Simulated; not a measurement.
# Fe2Cr4O8, PBE: a self-consistent calculation at fixed positions

Program: an electronic-structure code (development build), plane waves with its own PAW datasets. The cell is a slab in vacuum. It was generated, and needn't be a real material.

## Input

Lengths are in Å, energies in eV and positions fractional. Keys for the starting density, mixing and convergence are left out.

```yaml
crystal:
  lattice:
    - [10.806553, 0.0, 0.0]
    - [-0.366204, 2.83176, 0.0]
    - [0.0, 0.0, 15.110746]
  atoms:
    - { symbol: Fe, position: [0.899393, 0.598528, 0.230864] }
    - { symbol: Fe, position: [0.382511, 0.792341, 0.212596] }
    - { symbol: Cr, position: [0.960041, 0.544782, 0.031638] }
    - { symbol: Cr, position: [0.457028, 0.347708, 0.02931] }
    - { symbol: Cr, position: [0.160742, 0.161243, 0.125827] }
    - { symbol: Cr, position: [0.678084, 0.435172, 0.139706] }
    - { symbol: O, position: [0.129133, 0.630632, 0.230032] }
    - { symbol: O, position: [0.556431, 0.894923, 0.093177] }
    - { symbol: O, position: [0.771987, 0.500291, 0.030461] }
    - { symbol: O, position: [0.351819, 0.278168, 0.157609] }
    - { symbol: O, position: [0.557595, 0.330818, 0.24564] }
    - { symbol: O, position: [0.99105, 0.059703, 0.12213] }
    - { symbol: O, position: [0.740956, 0.969097, 0.203508] }
    - { symbol: O, position: [0.147279, 0.676876, 0.051525] }
kpoints:
  mp_grid: { grid: [2, 6, 1], shift: [0.0, 0.0, 0.0] }
magnetization:
  spin_polarized: false
scf:
  occupations: { method: fermi_dirac }
  lower_state_search: "off"
hamiltonian:
  pseudopotentials: { kind: paw }
  xc: pbe
basis:
  ecutwfc: 420
```

## Result

- Free energy: -26995.6078 eV per cell, -1928.2577 eV per atom (its zero depends on the PAW datasets)
- Energy extrapolated to zero smearing: -26995.1338 eV per cell
- Valence electrons: 136
- k-points at the start of the run: 8
- Spin: not polarised

Electrons near each atom are the smooth valence density's integral over a sphere (radii in Å: Fe 1.40, Cr 1.40, O 0.95). The spheres may overlap, only waves up to 11 Å⁻¹ are summed, and the values aren't ionic charges.

| Atom | Electrons |
|---|---|
| Fe 1 | 15.06 |
| Fe 2 | 16.75 |
| Cr 3 | 13.53 |
| Cr 4 | 13.14 |
| Cr 5 | 14.64 |
| Cr 6 | 14.39 |
| O 7 | 5.44 |
| O 8 | 5.66 |
| O 9 | 5.51 |
| O 10 | 5.88 |
| O 11 | 5.39 |
| O 12 | 5.70 |
| O 13 | 5.67 |
| O 14 | 5.75 |

Long-wave Fourier components of the smooth valence density, as its integral over the cell times exp(-iG·r), in electrons:

| h k l | d, Å | Re | Im |
|---|---|---|---|
| 0 0 1 | 15.111 | 77.3 | -89.4 |
| 1 0 0 | 10.717 | 1.76 | 1.72 |
| 1 0 1 | 8.742 | 2.90 | 0.49 |
| 1 0 -1 | 8.742 | 1.63 | -0.35 |
| 0 0 2 | 7.555 | -12.5 | -72.3 |
| 1 0 2 | 6.175 | 1.35 | -0.44 |
| 1 0 -2 | 6.175 | 6.06 | -0.17 |
| 2 0 0 | 5.359 | 13.3 | 7.60 |
| 2 0 1 | 5.051 | 16.7 | -3.19 |
| 2 0 -1 | 5.051 | 5.10 | 1.03 |
| 0 0 3 | 5.037 | -21.6 | -7.01 |
| 1 0 3 | 4.559 | 1.25 | 0.81 |
| 1 0 -3 | 4.559 | 7.81 | 6.57 |
| 2 0 2 | 4.371 | 3.86 | -8.17 |

This state isn't known to be the ground state.
